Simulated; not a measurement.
# Se8Tl4Er4, PBE: a self-consistent calculation at fixed positions

Program: an electronic-structure code (development build), plane waves with its own PAW datasets. The cell is a known structure type with other elements put in, then strained and with its atoms displaced. It was generated, and needn't be a real material.

## Input

Lengths are in Å, energies in eV and positions fractional. Keys for the starting density, mixing and convergence are left out.

```yaml
crystal:
  lattice:
    - [6.6822, -0.000845, 0.104959]
    - [-0.001693, 14.103262, -0.204371]
    - [0.063769, -0.061948, 4.178389]
  atoms:
    - { symbol: Se, position: [0.070984, 0.218619, 0.738129] }
    - { symbol: Se, position: [0.423587, 0.772014, 0.202909] }
    - { symbol: Se, position: [0.565429, 0.279312, 0.238137] }
    - { symbol: Se, position: [0.915394, 0.733281, 0.774257] }
    - { symbol: Tl, position: [0.295968, 0.378218, 0.988989] }
    - { symbol: Tl, position: [0.223553, 0.624173, 0.503311] }
    - { symbol: Tl, position: [0.785549, 0.113399, 0.040094] }
    - { symbol: Tl, position: [0.693689, 0.874798, 0.492631] }
    - { symbol: Se, position: [0.472355, 0.023198, 0.714359] }
    - { symbol: Se, position: [0.017239, 0.971515, 0.195749] }
    - { symbol: Se, position: [0.979198, 0.47793, 0.244245] }
    - { symbol: Se, position: [0.499003, 0.525098, 0.755998] }
    - { symbol: Er, position: [0.296028, 0.129614, 0.24557] }
    - { symbol: Er, position: [0.214809, 0.868131, 0.701316] }
    - { symbol: Er, position: [0.77808, 0.376182, 0.783411] }
    - { symbol: Er, position: [0.697571, 0.631674, 0.248839] }
kpoints:
  mp_grid: { grid: [3, 2, 4], shift: [0.5, 0.0, 0.0] }
magnetization:
  spin_polarized: false
scf:
  occupations: { method: fermi_dirac }
  lower_state_search: "off"
hamiltonian:
  pseudopotentials: { kind: paw }
  xc: pbe
basis:
  ecutwfc: 420
```

## Result

- Free energy: -137887.7781 eV per cell, -8617.9861 eV per atom (its zero depends on the PAW datasets)
- Energy extrapolated to zero smearing: -137886.6422 eV per cell
- Valence electrons: 268
- k-points at the start of the run: 14
- Spin: not polarised

Electrons near each atom are the smooth valence density's integral over a sphere (radii in Å: Se 1.40, Tl 1.40, Er 1.40). The spheres may overlap, only waves up to 11 Å⁻¹ are summed, and the values aren't ionic charges.

| Atom | Electrons |
|---|---|
| Se 1 | 15.12 |
| Se 2 | 15.22 |
| Se 3 | 15.21 |
| Se 4 | 15.13 |
| Tl 5 | 11.40 |
| Tl 6 | 11.39 |
| Tl 7 | 11.37 |
| Tl 8 | 11.39 |
| Se 9 | 15.20 |
| Se 10 | 15.17 |
| Se 11 | 15.15 |
| Se 12 | 15.23 |
| Er 13 | 20.05 |
| Er 14 | 20.08 |
| Er 15 | 20.04 |
| Er 16 | 20.05 |

Long-wave Fourier components of the smooth valence density, as its integral over the cell times exp(-iG·r), in electrons:

| h k l | d, Å | Re | Im |
|---|---|---|---|
| 0 1 0 | 14.099 | 0.47 | 2.90 |
| 0 2 0 | 7.049 | -1.87 | 1.11 |
| 1 0 0 | 6.680 | -7.48 | -2.53 |
| 1 1 0 | 6.038 | 2.47 | -31.3 |
| 1 -1 0 | 6.035 | 3.61 | -30.6 |
| 1 2 0 | 4.850 | -1.21 | 9.70 |
| 1 -2 0 | 4.848 | 3.27 | -9.90 |
| 0 3 0 | 4.700 | -2.54 | -4.83 |
| 0 0 1 | 4.176 | 6.89 | -2.22 |
| 0 1 -1 | 4.036 | -3.91 | -22.8 |
| 0 1 1 | 3.972 | -6.43 | -25.0 |
| 1 3 0 | 3.844 | -1.62 | 32.0 |
| 1 -3 0 | 3.843 | -10.9 | 33.2 |
| 0 2 -1 | 3.640 | 35.1 | 0.74 |

This state isn't known to be the ground state.
